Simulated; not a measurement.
# Cr7, PBE: a self-consistent calculation at fixed positions

Program: an electronic-structure code (development build), plane waves with its own PAW datasets. The cell is a crystal's, with a point defect. It was generated, and needn't be a real material.

## Input

Lengths are in Å, energies in eV and positions fractional. Keys for the starting density, mixing and convergence are left out.

```yaml
crystal:
  lattice:
    - [-1.433564, 1.442136, 4.357383]
    - [2.848443, -0.005721, 2.900601]
    - [-0.039397, 5.645285, 0.027954]
  atoms:
    - { symbol: Cr, position: [0.001325, 0.99276, 0.001408] }
    - { symbol: Cr, position: [0.006618, 0.993216, 0.495617] }
    - { symbol: Cr, position: [0.00582, 0.49987, 0.245072] }
    - { symbol: Cr, position: [0.494803, 0.26171, 0.383096] }
    - { symbol: Cr, position: [0.999963, 0.499307, 0.745362] }
    - { symbol: Cr, position: [0.492809, 0.753004, 0.126009] }
    - { symbol: Cr, position: [0.508549, 0.738059, 0.619656] }
kpoints:
  mp_grid: { grid: [5, 5, 4], shift: [0.5, 0.0, 0.0] }
magnetization:
  spin_polarized: false
scf:
  occupations: { method: fermi_dirac }
  lower_state_search: "off"
hamiltonian:
  pseudopotentials: { kind: paw }
  xc: pbe
basis:
  ecutwfc: 420
```

## Result

- Free energy: -23641.1562 eV per cell, -3377.3080 eV per atom (its zero depends on the PAW datasets)
- Energy extrapolated to zero smearing: -23641.0229 eV per cell
- Valence electrons: 98
- k-points at the start of the run: 51
- Spin: not polarised

Electrons near each atom are the smooth valence density's integral over a sphere (radii in Å: Cr 1.40). The spheres may overlap, only waves up to 11 Å⁻¹ are summed, and the values aren't ionic charges.

| Atom | Electrons |
|---|---|
| Cr 1 | 13.77 |
| Cr 2 | 13.84 |
| Cr 3 | 13.81 |
| Cr 4 | 13.92 |
| Cr 5 | 13.80 |
| Cr 6 | 13.68 |
| Cr 7 | 13.71 |

Long-wave Fourier components of the smooth valence density, as its integral over the cell times exp(-iG·r), in electrons:

| h k l | d, Å | Re | Im |
|---|---|---|---|
| 0 0 1 | 5.305 | -9.32 | -8.92 |
| 1 0 0 | 4.064 | 11.1 | -1.23 |
| 1 0 1 | 3.942 | 7.01 | 7.06 |
| 1 1 0 | 3.662 | 0.95 | -9.79 |
| 0 1 0 | 3.609 | -1.39 | 11.3 |
| 1 1 1 | 3.244 | 6.41 | -7.34 |
| 0 1 -1 | 3.234 | 7.41 | 7.56 |
| 1 1 -1 | 2.827 | -6.32 | -5.37 |
| 1 0 -1 | 2.797 | 8.04 | -6.02 |
| 0 1 1 | 2.784 | -4.44 | 5.84 |
| 1 0 2 | 2.680 | -0.97 | 7.68 |
| 0 0 2 | 2.652 | 1.35 | -9.17 |
| 2 1 1 | 2.343 | -4.82 | 6.27 |
| 0 1 -2 | 2.322 | 7.46 | -0.72 |

This state isn't known to be the ground state.
